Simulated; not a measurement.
# Mn4Gd2, a composed functional: a self-consistent calculation at fixed positions

Program: an electronic-structure code (development build), plane waves with its own PAW datasets. The cell is a known structure type with other elements put in, then strained and with its atoms displaced. It was generated, and needn't be a real material.

## Input

Lengths are in Å, energies in eV and positions fractional. Keys for the starting density, mixing and convergence are left out.

```yaml
crystal:
  lattice:
    - [0.117429, 3.992836, 3.867744]
    - [3.931856, 0.14058, 3.844593]
    - [4.046758, 4.084587, 0.025678]
  atoms:
    - { symbol: Mn, position: [0.643788, 0.625384, 0.580033], spin: 4.5 }
    - { symbol: Mn, position: [0.14975, 0.674382, 0.550688], spin: 4.5 }
    - { symbol: Mn, position: [0.554943, 0.703613, 0.081071], spin: 4.5 }
    - { symbol: Mn, position: [0.60808, 0.170321, 0.645716], spin: 4.5 }
    - { symbol: Gd, position: [0.027961, 0.014841, 0.027202], spin: 7.0 }
    - { symbol: Gd, position: [0.242786, 0.199826, 0.293731], spin: 7.0 }
kpoints:
  mp_grid: { grid: [2, 2, 2], shift: [0, 0, 0] }
magnetization:
  spin_polarized: true
scf:
  occupations: { method: fermi_dirac }
hamiltonian:
  pseudopotentials: { kind: paw }
  xc:
    exchange: pbe
    correlation: pbe
    exx: [{ coeff: 0.204, omega: 0.827 }, { coeff: 0.033 }]
basis:
  ecutwfc: 420
```

## Result

The hybrid ran on the mesh above. Its free energy and density were then corrected to a 4×4×4 mesh, by adding the change that a PBE run showed between the two meshes.

- Free energy: -34258.5881 eV per cell, -5709.7647 eV per atom (its zero depends on the PAW datasets)
- Valence electrons: 96
- k-points at the start of the run: 8
- Spin: collinear
- Total spin moment of the cell: about 7.7 μB

Electrons near each atom are the smooth valence density's integral over a sphere (radii in Å: Mn 1.40, Gd 1.40). The spheres may overlap, only waves up to 11 Å⁻¹ are summed, and the values aren't ionic charges. The spin moments are the program's own, from other spheres that don't overlap.

| Atom | Electrons | Spin moment, μB |
|---|---|---|
| Mn 1 | 14.23 | -3.69 |
| Mn 2 | 14.41 | -3.44 |
| Mn 3 | 14.40 | -3.47 |
| Mn 4 | 14.30 | 3.76 |
| Gd 5 | 15.89 | 7.18 |
| Gd 6 | 15.90 | 7.21 |

Long-wave Fourier components of the smooth valence density, as its integral over the cell times exp(-iG·r), in electrons:

| h k l | d, Å | Re | Im |
|---|---|---|---|
| 1 1 1 | 4.624 | -8.22 | -7.26 |
| 0 0 1 | 4.584 | -9.85 | -1.81 |
| 1 0 0 | 4.448 | -7.87 | -4.29 |
| 0 1 0 | 4.412 | 5.62 | 6.87 |
| 1 0 1 | 3.963 | -10.3 | -4.75 |
| 0 1 1 | 3.925 | 12.2 | -4.54 |
| 1 1 0 | 3.843 | 5.78 | -9.14 |
| 1 1 2 | 2.875 | 18.2 | -16.4 |
| 2 1 1 | 2.776 | 15.3 | 0.87 |
| 1 2 1 | 2.746 | 18.1 | -2.97 |
| 1 0 -1 | 2.746 | 19.6 | 5.51 |
| 0 1 -1 | 2.742 | 17.1 | 4.73 |
| 1 -1 0 | 2.710 | 15.3 | -1.76 |
| 2 1 2 | 2.429 | 25.4 | -12.8 |

This state isn't known to be the ground state.
